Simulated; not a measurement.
# LiCrO2, r2SCAN with spin-orbit coupling: a self-consistent calculation at fixed positions

Program: an electronic-structure code (development build), plane waves with its own PAW datasets. The cell is a known structure type with other elements put in, at an estimated volume. It was generated, and needn't be a real material.

## Input

Lengths are in Å, energies in eV and positions fractional. Keys for the starting density, mixing and convergence are left out.

```yaml
crystal:
  lattice:
    - [1.371051, 2.37473, 0.0]
    - [-1.371051, 2.37473, 0.0]
    - [0.0, -1.58315, 4.640189]
  atoms:
    - { symbol: Li, position: [0.0, 0.0, 0.0] }
    - { symbol: Cr, position: [0.5, 0.5, 0.5], spin: 3, spin_axis: [0.0, -0.32291, 0.94643] }
    - { symbol: O, position: [0.2375, 0.2375, 0.7125] }
    - { symbol: O, position: [0.7625, 0.7625, 0.2875] }
kpoints:
  mp_grid: { grid: [8, 8, 4], shift: [0.5, 0.5, 0.5] }
magnetization:
  noncollinear: true
  spin_orbit: true
scf:
  occupations: { method: fermi_dirac }
hamiltonian:
  pseudopotentials: { kind: paw_fr }
  xc: r2scan
basis:
  ecutwfc: 500
```

## Result

- Free energy: -4727.4812 eV per cell, -1181.8703 eV per atom (its zero depends on the PAW datasets)
- Energy extrapolated to zero smearing: -4727.4812 eV per cell
- Valence electrons: 29
- k-points at the start of the run: 72
- Spin: spinor wavefunctions
- Total spin moment of the cell: about (0.0, -1.0, 2.8) μB

Electrons near each atom are the smooth valence density's integral over a sphere (radii in Å: Li 1.40, Cr 1.40, O 0.95). The spheres may overlap, only waves up to 11 Å⁻¹ are summed, and the values aren't ionic charges. The spin moments are the program's own, under a smooth weight round each atom that overlaps its neighbours', so an atom can show some of a neighbour's spin and they needn't add up to the total.

| Atom | Electrons | Spin moment (x, y, z), μB |
|---|---|---|
| Li 1 | 3.67 | 0.00, -0.01, 0.04 |
| Cr 2 | 15.56 | 0.00, -0.83, 2.44 |
| O 3 | 5.97 | 0.00, -0.20, 0.59 |
| O 4 | 5.97 | 0.00, -0.20, 0.59 |

Long-wave Fourier components of the smooth valence density, as its integral over the cell times exp(-iG·r), in electrons:

| h k l | d, Å | Re | Im |
|---|---|---|---|
| 0 0 1 | 4.640 | -11.7 | 0.00 |
| 0 1 0 | 2.341 | -5.56 | 0.00 |
| 1 0 0 | 2.341 | -5.56 | 0.00 |
| 1 1 -1 | 2.341 | -5.56 | 0.00 |
| 0 0 2 | 2.320 | 2.79 | 0.00 |
| 1 1 0 | 2.248 | 2.05 | 0.00 |
| 0 1 -1 | 2.248 | 2.05 | 0.00 |
| 1 0 -1 | 2.248 | 2.05 | 0.00 |
| 0 1 1 | 1.962 | 13.7 | 0.00 |
| 1 0 1 | 1.962 | 13.7 | 0.00 |
| 1 1 -2 | 1.962 | 13.7 | 0.00 |
| 1 1 1 | 1.807 | -2.50 | 0.00 |
| 0 1 -2 | 1.807 | -2.50 | 0.00 |
| 1 0 -2 | 1.807 | -2.50 | 0.00 |

This state isn't known to be the ground state.
